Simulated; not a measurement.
# Se4In2Zn, a composed functional: a self-consistent calculation at fixed positions

Program: an electronic-structure code (development build), plane waves with its own PAW datasets. The cell matches entry 1537376 of the Crystallography Open Database, at 1.020 times its volume per atom.

## Input

Lengths are in Å, energies in eV and positions fractional. Keys for the starting density, mixing and convergence are left out.

```yaml
crystal:
  lattice:
    - [0.0, 5.748461, 0.0]
    - [5.748461, 0.0, 0.0]
    - [2.874231, 2.874231, -5.747455]
  atoms:
    - { symbol: Se, position: [0.35, 0.39, 0.74] }
    - { symbol: Se, position: [0.61, 0.09, 0.26] }
    - { symbol: Se, position: [0.91, 0.87, 0.74] }
    - { symbol: Se, position: [0.13, 0.65, 0.26] }
    - { symbol: In, position: [0.75, 0.25, 0.5] }
    - { symbol: Zn, position: [0.0, 0.0, 0.0] }
    - { symbol: In, position: [0.5, 0.5, 0.0] }
kpoints:
  mp_grid: { grid: [4, 4, 3], shift: [0.5, 0.5, 0.5] }
magnetization:
  spin_polarized: false
scf:
  occupations: { method: fermi_dirac }
  lower_state_search: "off"
hamiltonian:
  pseudopotentials: { kind: paw }
  xc: { exchange: rpw86, correlation: pbe }
basis:
  ecutwfc: 420
```

## Result

- Free energy: -36655.0753 eV per cell, -5236.4393 eV per atom (its zero depends on the PAW datasets)
- Energy extrapolated to zero smearing: -36655.0752 eV per cell
- Valence electrons: 102
- k-points at the start of the run: 24
- Spin: not polarised

Electrons near each atom are the smooth valence density's integral over a sphere (radii in Å: Se 1.40, In 1.40, Zn 1.40). The spheres may overlap, only waves up to 11 Å⁻¹ are summed, and the values aren't ionic charges.

| Atom | Electrons |
|---|---|
| Se 1 | 15.07 |
| Se 2 | 15.07 |
| Se 3 | 15.07 |
| Se 4 | 15.07 |
| In 5 | 11.52 |
| Zn 6 | 11.36 |
| In 7 | 11.51 |

Long-wave Fourier components of the smooth valence density, as its integral over the cell times exp(-iG·r), in electrons:

| h k l | d, Å | Re | Im |
|---|---|---|---|
| 0 0 1 | 5.747 | 7.04 | 0.00 |
| 0 1 0 | 5.141 | 2.34 | -5.29 |
| 0 1 1 | 5.141 | 2.34 | 5.29 |
| 1 0 0 | 5.141 | 2.34 | 5.29 |
| 1 0 1 | 5.141 | 2.34 | -5.29 |
| 1 1 1 | 4.065 | 8.92 | 0.00 |
| 1 -1 0 | 4.065 | 8.92 | 0.00 |
| 1 1 0 | 3.319 | 25.3 | 45.4 |
| 1 -1 1 | 3.319 | 25.3 | 45.4 |
| 1 -1 -1 | 3.319 | 25.3 | -45.4 |
| 1 1 2 | 3.319 | 25.3 | -45.4 |
| 0 1 -1 | 3.188 | -1.37 | 11.4 |
| 1 0 -1 | 3.188 | -1.37 | -11.4 |
| 0 1 2 | 3.188 | -1.37 | -11.4 |

This state isn't known to be the ground state.
